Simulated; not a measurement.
# F6Co2Sr2, PBE +U: a self-consistent calculation at fixed positions

Program: an electronic-structure code (development build), plane waves with its own PAW datasets. The cell is a known structure type with other elements put in, at an estimated volume. It was generated, and needn't be a real material.

## Input

Lengths are in Å, energies in eV and positions fractional. Keys for the starting density, mixing and convergence are left out.

```yaml
crystal:
  lattice:
    - [2.828776, 4.899581, 0.0]
    - [-2.828776, 4.899581, 0.0]
    - [0.0, 0.0, 4.762567]
  atoms:
    - { symbol: F, position: [0.2964, 0.8518, 0.5] }
    - { symbol: F, position: [0.8518, 0.8518, 0.5] }
    - { symbol: F, position: [0.8518, 0.2964, 0.5] }
    - { symbol: Co, position: [0.0, 0.0, 0.25594] }
    - { symbol: Co, position: [0.0, 0.0, 0.74406] }
    - { symbol: Sr, position: [0.3333, 0.3334, 0.5] }
    - { symbol: Sr, position: [0.6667, 0.6666, 0.0] }
    - { symbol: F, position: [0.7036, 0.1482, 0.0] }
    - { symbol: F, position: [0.1482, 0.1482, 0.0] }
    - { symbol: F, position: [0.1482, 0.7036, 0.0] }
kpoints:
  mp_grid: { grid: [4, 4, 4], shift: [0.0, 0.0, 0.0] }
magnetization:
  spin_polarized: true
scf:
  occupations: { method: fermi_dirac }
hamiltonian:
  pseudopotentials: { kind: paw }
  xc: pbe
  hubbard:
    projectors: all-electron-ortho-atomic
    sites: [{ species: Co, l: d, u_eff: 5.35 }]
    double_counting: amf
total_charge: -1
basis:
  ecutwfc: 420
```

## Result

- Free energy: -22184.9522 eV per cell, -2218.4952 eV per atom (its zero depends on the PAW datasets)
- Energy extrapolated to zero smearing: -22184.9217 eV per cell
- Valence electrons: 97
- k-points at the start of the run: 21
- Spin: collinear
- Total spin moment of the cell: about 0.0 μB

Electrons near each atom are the smooth valence density's integral over a sphere (radii in Å: F 0.96, Co 1.39, Sr 1.40). The spheres may overlap, only waves up to 11 Å⁻¹ are summed, and the values aren't ionic charges. The spin moments are the program's own, from other spheres that don't overlap.

| Atom | Electrons | Spin moment, μB |
|---|---|---|
| F 1 | 6.83 | 0.01 |
| F 2 | 6.83 | 0.01 |
| F 3 | 6.83 | -0.02 |
| Co 4 | 18.42 | 0.00 |
| Co 5 | 18.42 | 0.00 |
| Sr 6 | 8.01 | 0.00 |
| Sr 7 | 8.01 | 0.00 |
| F 8 | 6.81 | 0.01 |
| F 9 | 6.81 | 0.01 |
| F 10 | 6.81 | -0.02 |

Long-wave Fourier components of the smooth valence density, as its integral over the cell times exp(-iG·r), in electrons:

| h k l | d, Å | Re | Im |
|---|---|---|---|
| 0 1 0 | 4.900 | 34.6 | 0.00 |
| 1 0 0 | 4.900 | 34.6 | 0.00 |
| 1 1 0 | 4.900 | 34.6 | 0.00 |
| 0 0 1 | 4.763 | -1.11 | 0.00 |
| 0 1 1 | 3.415 | -1.00 | 1.55 |
| 0 1 -1 | 3.415 | -1.00 | 1.55 |
| 1 0 1 | 3.415 | -1.00 | 1.56 |
| 1 0 -1 | 3.415 | -1.00 | 1.56 |
| 1 1 1 | 3.415 | -1.00 | -1.56 |
| 1 1 -1 | 3.415 | -1.00 | -1.56 |
| 1 2 0 | 2.829 | 23.9 | 0.00 |
| 1 -1 0 | 2.829 | 23.9 | 0.00 |
| 2 1 0 | 2.829 | 23.9 | 0.00 |
| 0 2 0 | 2.450 | 5.54 | 0.00 |

This state isn't known to be the ground state.
